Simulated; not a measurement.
# Er2B2Os8, PBE: a self-consistent calculation at fixed positions

Program: an electronic-structure code (development build), plane waves with its own PAW datasets. The cell is a known structure type with other elements put in, then strained and with its atoms displaced. It was generated, and needn't be a real material.

## Input

Lengths are in Å, energies in eV and positions fractional. Keys for the starting density, mixing and convergence are left out.

```yaml
crystal:
  lattice:
    - [5.140409, 0.02357, 0.098322]
    - [-2.549792, 4.731465, -0.170355]
    - [0.136455, -0.194218, 7.308016]
  atoms:
    - { symbol: Er, position: [0.002036, 0.992927, 0.000641] }
    - { symbol: B, position: [0.315727, 0.659595, 0.510078] }
    - { symbol: B, position: [0.688068, 0.332073, 0.497474] }
    - { symbol: Os, position: [0.487965, 0.00222, 0.2793] }
    - { symbol: Os, position: [0.51171, 0.507441, 0.302561] }
    - { symbol: Os, position: [0.993765, 0.482399, 0.287444] }
    - { symbol: Os, position: [0.997704, 0.498674, 0.721907] }
    - { symbol: Os, position: [0.500211, 0.496821, 0.708089] }
    - { symbol: Os, position: [0.497288, 0.994207, 0.726076] }
    - { symbol: Er, position: [0.013472, 0.998997, 0.496234] }
    - { symbol: Os, position: [0.33711, 0.645593, 0.991472] }
    - { symbol: Os, position: [0.694028, 0.344423, 0.004668] }
kpoints:
  mp_grid: { grid: [4, 4, 3], shift: [0.5, 0.5, 0.0] }
magnetization:
  spin_polarized: false
scf:
  occupations: { method: fermi_dirac }
  lower_state_search: "off"
hamiltonian:
  pseudopotentials: { kind: paw }
  xc: pbe
basis:
  ecutwfc: 420
```

## Result

- Free energy: -115559.0396 eV per cell, -9629.9200 eV per atom (its zero depends on the PAW datasets)
- Energy extrapolated to zero smearing: -115558.4304 eV per cell
- Valence electrons: 178
- k-points at the start of the run: 24
- Spin: not polarised

Electrons near each atom are the smooth valence density's integral over a sphere (radii in Å: Er 1.40, B 1.15, Os 1.40). The spheres may overlap, only waves up to 11 Å⁻¹ are summed, and the values aren't ionic charges.

| Atom | Electrons |
|---|---|
| Er 1 | 20.06 |
| B 2 | 3.39 |
| B 3 | 3.44 |
| Os 4 | 15.12 |
| Os 5 | 15.29 |
| Os 6 | 15.40 |
| Os 7 | 15.44 |
| Os 8 | 15.36 |
| Os 9 | 15.15 |
| Er 10 | 20.15 |
| Os 11 | 15.16 |
| Os 12 | 15.18 |

Long-wave Fourier components of the smooth valence density, as its integral over the cell times exp(-iG·r), in electrons:

| h k l | d, Å | Re | Im |
|---|---|---|---|
| 0 0 1 | 7.297 | 4.42 | 0.44 |
| 0 1 0 | 4.738 | -5.55 | -0.47 |
| 1 0 0 | 4.536 | -1.08 | -0.24 |
| 1 -1 0 | 4.497 | -2.85 | -1.71 |
| 0 1 -1 | 4.072 | -1.97 | 1.55 |
| 1 -1 1 | 3.932 | -8.14 | 1.43 |
| 0 1 1 | 3.882 | -5.65 | -0.63 |
| 1 0 1 | 3.867 | -1.17 | 1.04 |
| 1 0 -1 | 3.838 | -3.83 | 2.81 |
| 1 -1 -1 | 3.732 | -5.11 | 2.51 |
| 0 0 2 | 3.648 | -0.33 | 4.07 |
| 0 1 -2 | 2.967 | 32.0 | 1.94 |
| 1 -1 2 | 2.917 | 35.7 | -0.52 |
| 1 0 2 | 2.855 | 35.2 | -1.03 |

This state isn't known to be the ground state.
